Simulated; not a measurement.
# Hf4Au2, PBE: a self-consistent calculation at fixed positions

Program: an electronic-structure code (development build), plane waves with its own PAW datasets. The cell is strained, with displaced atoms. It was generated, and needn't be a real material.

## Input

Lengths are in Å, energies in eV and positions fractional. Keys for the starting density, mixing and convergence are left out.

```yaml
crystal:
  lattice:
    - [-0.005815, 6.479808, 0.004411]
    - [3.278283, -0.002907, -0.020053]
    - [1.673705, 1.614538, -6.00184]
  atoms:
    - { symbol: Hf, position: [0.175647, 0.337749, 0.331921] }
    - { symbol: Hf, position: [0.681016, 0.304408, 0.342494] }
    - { symbol: Hf, position: [0.345422, 0.666379, 0.652209] }
    - { symbol: Hf, position: [0.8504, 0.708734, 0.710618] }
    - { symbol: Au, position: [0.013616, 0.00723, 0.997257] }
    - { symbol: Au, position: [0.491564, 0.974246, 0.024523] }
kpoints:
  mp_grid: { grid: [3, 6, 3], shift: [0.5, 0.5, 0.0] }
magnetization:
  spin_polarized: false
scf:
  occupations: { method: fermi_dirac }
  lower_state_search: "off"
hamiltonian:
  pseudopotentials: { kind: paw }
  xc: pbe
basis:
  ecutwfc: 420
```

## Result

- Free energy: -89186.2571 eV per cell, -14864.3762 eV per atom (its zero depends on the PAW datasets)
- Energy extrapolated to zero smearing: -89186.2095 eV per cell
- Valence electrons: 142
- k-points at the start of the run: 27
- Spin: not polarised

Electrons near each atom are the smooth valence density's integral over a sphere (radii in Å: Hf 1.40, Au 1.40). The spheres may overlap, only waves up to 11 Å⁻¹ are summed, and the values aren't ionic charges.

| Atom | Electrons |
|---|---|
| Hf 1 | 23.96 |
| Hf 2 | 23.91 |
| Hf 3 | 23.96 |
| Hf 4 | 23.92 |
| Au 5 | 17.95 |
| Au 6 | 17.89 |

Long-wave Fourier components of the smooth valence density, as its integral over the cell times exp(-iG·r), in electrons:

| h k l | d, Å | Re | Im |
|---|---|---|---|
| 1 0 0 | 6.257 | 1.25 | -2.42 |
| 0 0 1 | 5.993 | -10.0 | -0.41 |
| 1 0 1 | 5.029 | 1.42 | 6.92 |
| 1 0 -1 | 3.856 | 6.56 | -1.34 |
| 0 1 1 | 3.172 | -18.2 | 4.77 |
| 0 1 0 | 3.152 | -4.60 | 2.10 |
| 2 0 0 | 3.129 | -9.89 | 4.89 |
| 2 0 1 | 3.127 | -13.0 | 6.67 |
| 1 0 2 | 3.026 | -14.6 | 0.97 |
| 0 0 2 | 2.996 | -13.8 | 3.04 |
| 1 1 1 | 2.905 | -9.30 | -5.22 |
| 1 -1 0 | 2.902 | 0.20 | 5.48 |
| 1 -1 -1 | 2.759 | 0.89 | -13.5 |
| 1 1 0 | 2.736 | 1.23 | 3.89 |

This state isn't known to be the ground state.
